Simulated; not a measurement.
# TeMg3O6, a composed functional: a self-consistent calculation at fixed positions

Program: an electronic-structure code (development build), plane waves with its own PAW datasets. The cell is a known structure type with other elements put in, at an estimated volume. It was generated, and needn't be a real material.

## Input

Lengths are in Å, energies in eV and positions fractional. Keys for the starting density, mixing and convergence are left out.

```yaml
crystal:
  lattice:
    - [2.676563, 4.635939, 0.0]
    - [-2.676563, 4.635939, 0.0]
    - [-2.676563, 1.545309, 4.808561]
  atoms:
    - { symbol: Te, position: [0.70847, 0.58306, 0.12551] }
    - { symbol: Mg, position: [0.50655, 0.9869, 0.51975] }
    - { symbol: Mg, position: [0.2144, 0.5712, 0.6432] }
    - { symbol: Mg, position: [0.01272, 0.97456, 0.03806] }
    - { symbol: O, position: [0.9143, 0.4711, 0.8535] }
    - { symbol: O, position: [0.6146, 0.0608, 0.8535] }
    - { symbol: O, position: [0.3246, 0.7611, 0.8535] }
    - { symbol: O, position: [0.4383, 0.7511, 0.3359] }
    - { symbol: O, position: [0.8106, 0.1024, 0.3359] }
    - { symbol: O, position: [0.087, 0.4747, 0.3359] }
kpoints:
  mp_grid: { grid: [4, 5, 4], shift: [0.5, 0.0, 0.0] }
magnetization:
  spin_polarized: false
scf:
  occupations: { method: methfessel_paxton, width: 0.0628 }
  lower_state_search: "off"
hamiltonian:
  pseudopotentials: { kind: paw }
  xc: { exchange: r2scan, correlation: pbe }
basis:
  ecutwfc: 500
```

## Result

- Free energy: -16192.3785 eV per cell, -1619.2378 eV per atom (its zero depends on the PAW datasets)
- Energy extrapolated to zero smearing: -16192.3785 eV per cell
- Valence electrons: 82
- k-points at the start of the run: 40
- Spin: not polarised

Electrons near each atom are the smooth valence density's integral over a sphere (radii in Å: Te 1.40, Mg 1.40, O 0.95). The spheres may overlap, only waves up to 11 Å⁻¹ are summed, and the values aren't ionic charges.

| Atom | Electrons |
|---|---|
| Te 1 | 14.51 |
| Mg 2 | 9.21 |
| Mg 3 | 9.15 |
| Mg 4 | 9.37 |
| O 5 | 5.75 |
| O 6 | 5.75 |
| O 7 | 5.75 |
| O 8 | 5.74 |
| O 9 | 5.74 |
| O 10 | 5.74 |

Long-wave Fourier components of the smooth valence density, as the integral over the cell of the density times exp(-iG·r), in electrons:

| h k l | d, Å | Re | Im |
|---|---|---|---|
| 0 0 1 | 4.809 | 4.87 | -4.00 |
| 0 1 1 | 4.414 | -1.47 | 4.75 |
| 1 0 0 | 4.414 | -1.48 | 4.74 |
| 1 1 0 | 4.414 | -1.48 | -4.74 |
| 0 1 0 | 3.900 | -1.82 | 14.2 |
| 1 0 -1 | 3.900 | -1.83 | 14.2 |
| 1 1 1 | 3.900 | -1.83 | -14.2 |
| 1 1 -1 | 2.846 | 19.6 | -7.82 |
| 0 1 2 | 2.846 | 19.6 | 7.82 |
| 1 0 1 | 2.846 | 19.6 | 7.82 |
| 1 -1 -1 | 2.677 | 16.5 | -0.26 |
| 1 2 1 | 2.677 | 16.5 | -0.27 |
| 2 1 0 | 2.677 | 16.5 | 0.27 |
| 0 1 -1 | 2.450 | -0.88 | 1.94 |

This state isn't known to be the ground state.
